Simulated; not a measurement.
# NiFe, PBE: a self-consistent calculation at fixed positions

Program: an electronic-structure code (development build), plane waves with its own PAW datasets. The cell is a known structure type with other elements put in, at an estimated volume. It was generated, and needn't be a real material.

## Input

Lengths are in Å, energies in eV and positions fractional. Keys for the starting density, mixing and convergence are left out.

```yaml
crystal:
  lattice:
    - [2.93046, 0.0, 0.0]
    - [0.0, 2.93046, 0.0]
    - [0.0, 0.0, 2.93046]
  atoms:
    - { symbol: Ni, position: [0.5, 0.5, 0.5], spin: 1.46, spin_axis: [0.0, 0.0, 1.0] }
    - { symbol: Fe, position: [0.0, 0.0, 0.0], spin: 2.92, spin_axis: [0.82576, 0.0, 0.56402] }
kpoints:
  mp_grid: { grid: [6, 6, 6], shift: [0.5, 0.5, 0.5] }
magnetization:
  noncollinear: true
  spin_orbit: false
scf:
  occupations: { method: fermi_dirac }
hamiltonian:
  pseudopotentials: { kind: paw }
  xc: pbe
basis:
  ecutwfc: 420
```

## Result

The moments were held by a constraint that the input above leaves out: spin_locking {"lock_directions": true}.

- Free energy: -10319.9043 eV per cell, -5159.9522 eV per atom (its zero depends on the PAW datasets)
- Energy extrapolated to zero smearing: -10319.8480 eV per cell
- Valence electrons: 34
- k-points at the start of the run: 10
- Spin: spinor wavefunctions
- Total spin moment of the cell: about (2.4, 0.0, 2.2) μB

Electrons near each atom are the smooth valence density's integral over a sphere (radii in Å: Ni 1.38, Fe 1.40). The spheres may overlap, only waves up to 11 Å⁻¹ are summed, and the values aren't ionic charges. The spin moments are the program's own, under a smooth weight round each atom that overlaps its neighbours', so an atom can show some of a neighbour's spin and they needn't add up to the total.

| Atom | Electrons | Spin moment (x, y, z), μB |
|---|---|---|
| Ni 1 | 17.81 | 0.05, 0.00, 0.56 |
| Fe 2 | 15.70 | 2.32, 0.00, 1.58 |

Long-wave Fourier components of the smooth valence density, as the integral over the cell of the density times exp(-iG·r), in electrons:

| h k l | d, Å | Re | Im |
|---|---|---|---|
| 0 0 1 | 2.930 | -2.23 | 0.00 |
| 0 1 0 | 2.930 | -2.23 | 0.00 |
| 1 0 0 | 2.930 | -2.23 | 0.00 |
| 0 1 1 | 2.072 | 19.4 | 0.00 |
| 0 1 -1 | 2.072 | 19.4 | 0.00 |
| 1 0 1 | 2.072 | 19.4 | 0.00 |
| 1 0 -1 | 2.072 | 19.4 | 0.00 |
| 1 1 0 | 2.072 | 19.4 | 0.00 |
| 1 -1 0 | 2.072 | 19.4 | 0.00 |
| 1 1 1 | 1.692 | -1.94 | 0.00 |
| 1 1 -1 | 1.692 | -1.94 | 0.00 |
| 1 -1 1 | 1.692 | -1.94 | 0.00 |
| 1 -1 -1 | 1.692 | -1.94 | 0.00 |
| 0 0 2 | 1.465 | 13.3 | 0.00 |
